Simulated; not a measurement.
# LuFe2O4, PBE: a self-consistent calculation at fixed positions

Program: an electronic-structure code (development build), plane waves with its own PAW datasets. The cell is disordered. It was generated, and needn't be a real material.

## Input

Lengths are in Å, energies in eV and positions fractional. Keys for the starting density, mixing and convergence are left out.

```yaml
crystal:
  lattice:
    - [4.217451, -0.224185, -0.173376]
    - [-0.315286, 4.488812, -0.581334]
    - [-0.068389, 1.23335, 4.904404]
  atoms:
    - { symbol: Lu, position: [0.196562, 0.235581, 0.420369] }
    - { symbol: Fe, position: [0.504792, 0.787559, 0.105142] }
    - { symbol: Fe, position: [0.609, 0.75763, 0.617884] }
    - { symbol: O, position: [0.915885, 0.275407, 0.910659] }
    - { symbol: O, position: [0.107291, 0.709061, 0.683595] }
    - { symbol: O, position: [0.958708, 0.720204, 0.337086] }
    - { symbol: O, position: [0.994115, 0.638822, 0.014737] }
kpoints:
  mp_grid: { grid: [4, 4, 4], shift: [0.0, 0.5, 0.5] }
magnetization:
  spin_polarized: false
scf:
  occupations: { method: fermi_dirac }
  lower_state_search: "off"
hamiltonian:
  pseudopotentials: { kind: paw }
  xc: pbe
basis:
  ecutwfc: 420
```

## Result

- Free energy: -25950.1717 eV per cell, -3707.1674 eV per atom (its zero depends on the PAW datasets)
- Energy extrapolated to zero smearing: -25949.9679 eV per cell
- Valence electrons: 81
- k-points at the start of the run: 32
- Spin: not polarised

Electrons near each atom are the smooth valence density's integral over a sphere (radii in Å: Lu 1.40, Fe 1.40, O 0.95). The spheres may overlap, only waves up to 11 Å⁻¹ are summed, and the values aren't ionic charges.

| Atom | Electrons |
|---|---|
| Lu 1 | 22.64 |
| Fe 2 | 15.27 |
| Fe 3 | 15.50 |
| O 4 | 5.36 |
| O 5 | 5.51 |
| O 6 | 5.55 |
| O 7 | 5.43 |

Long-wave Fourier components of the smooth valence density, as its integral over the cell times exp(-iG·r), in electrons:

| h k l | d, Å | Re | Im |
|---|---|---|---|
| 0 0 1 | 5.015 | -13.0 | -6.61 |
| 0 1 0 | 4.478 | -0.70 | 15.1 |
| 1 0 0 | 4.192 | 1.36 | -9.19 |
| 0 1 1 | 3.542 | -9.45 | 9.14 |
| 1 0 -1 | 3.304 | 7.06 | 12.9 |
| 1 -1 0 | 3.243 | 12.9 | 18.4 |
| 0 1 -1 | 3.170 | 4.54 | 13.6 |
| 1 0 1 | 3.135 | -14.0 | 11.5 |
| 1 1 0 | 2.906 | -27.0 | -19.3 |
| 1 -1 -1 | 2.888 | -23.7 | 7.65 |
| 1 -1 1 | 2.584 | -23.3 | -4.99 |
| 1 1 1 | 2.554 | 12.2 | 7.53 |
| 0 0 2 | 2.508 | 12.7 | -3.73 |
| 1 1 -1 | 2.477 | 16.0 | -7.42 |

This state isn't known to be the ground state.
